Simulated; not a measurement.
# Bi2O4ClGd, PBE: a self-consistent calculation at fixed positions

Program: an electronic-structure code (development build), plane waves with its own PAW datasets. The cell matches entry 1526493 of the Crystallography Open Database, at 1.048 times its volume per atom.

## Input

Lengths are in Å, energies in eV and positions fractional. Keys for the starting density, mixing and convergence are left out.

```yaml
crystal:
  lattice:
    - [3.937132, 0.0, 0.0]
    - [0.0, 3.937132, 0.0]
    - [0.0, 0.0, 9.063186]
  atoms:
    - { symbol: Bi, position: [0.5, 0.5, 0.7176] }
    - { symbol: Bi, position: [0.5, 0.5, 0.2824] }
    - { symbol: O, position: [0.5, 0.0, 0.843] }
    - { symbol: O, position: [0.0, 0.5, 0.843] }
    - { symbol: O, position: [0.5, 0.0, 0.157] }
    - { symbol: O, position: [0.0, 0.5, 0.157] }
    - { symbol: Cl, position: [0.0, 0.0, 0.5] }
    - { symbol: Gd, position: [0.0, 0.0, 0.0] }
kpoints:
  mp_grid: { grid: [5, 5, 2], shift: [0.5, 0.5, 0.0] }
magnetization:
  spin_polarized: false
scf:
  occupations: { method: fermi_dirac }
  lower_state_search: "off"
hamiltonian:
  pseudopotentials: { kind: paw }
  xc: pbe
basis:
  ecutwfc: 420
```

## Result

- Free energy: -37472.9186 eV per cell, -4684.1148 eV per atom (its zero depends on the PAW datasets)
- Energy extrapolated to zero smearing: -37472.5634 eV per cell
- Valence electrons: 79
- k-points at the start of the run: 12
- Spin: not polarised

Electrons near each atom are the smooth valence density's integral over a sphere (radii in Å: Bi 1.40, O 0.95, Cl 1.28, Gd 1.40). The spheres may overlap, only waves up to 11 Å⁻¹ are summed, and the values aren't ionic charges.

| Atom | Electrons |
|---|---|
| Bi 1 | 12.66 |
| Bi 2 | 12.66 |
| O 3 | 5.65 |
| O 4 | 5.65 |
| O 5 | 5.65 |
| O 6 | 5.65 |
| Cl 7 | 6.17 |
| Gd 8 | 15.81 |

Long-wave Fourier components of the smooth valence density, as its integral over the cell times exp(-iG·r), in electrons:

| h k l | d, Å | Re | Im |
|---|---|---|---|
| 0 0 1 | 9.063 | 17.5 | 0.00 |
| 0 0 2 | 4.532 | -9.31 | 0.00 |
| 0 1 0 | 3.937 | -2.13 | 0.00 |
| 1 0 0 | 3.937 | -2.13 | 0.00 |
| 0 1 1 | 3.611 | 11.5 | 0.00 |
| 0 1 -1 | 3.611 | 11.5 | 0.00 |
| 1 0 1 | 3.611 | 11.5 | 0.00 |
| 1 0 -1 | 3.611 | 11.5 | 0.00 |
| 0 0 3 | 3.021 | -1.77 | 0.00 |
| 0 1 2 | 2.972 | 28.1 | 0.00 |
| 0 1 -2 | 2.972 | 28.1 | 0.00 |
| 1 0 2 | 2.972 | 28.1 | 0.00 |
| 1 0 -2 | 2.972 | 28.1 | 0.00 |
| 1 1 0 | 2.784 | 10.2 | 0.00 |

This state isn't known to be the ground state.
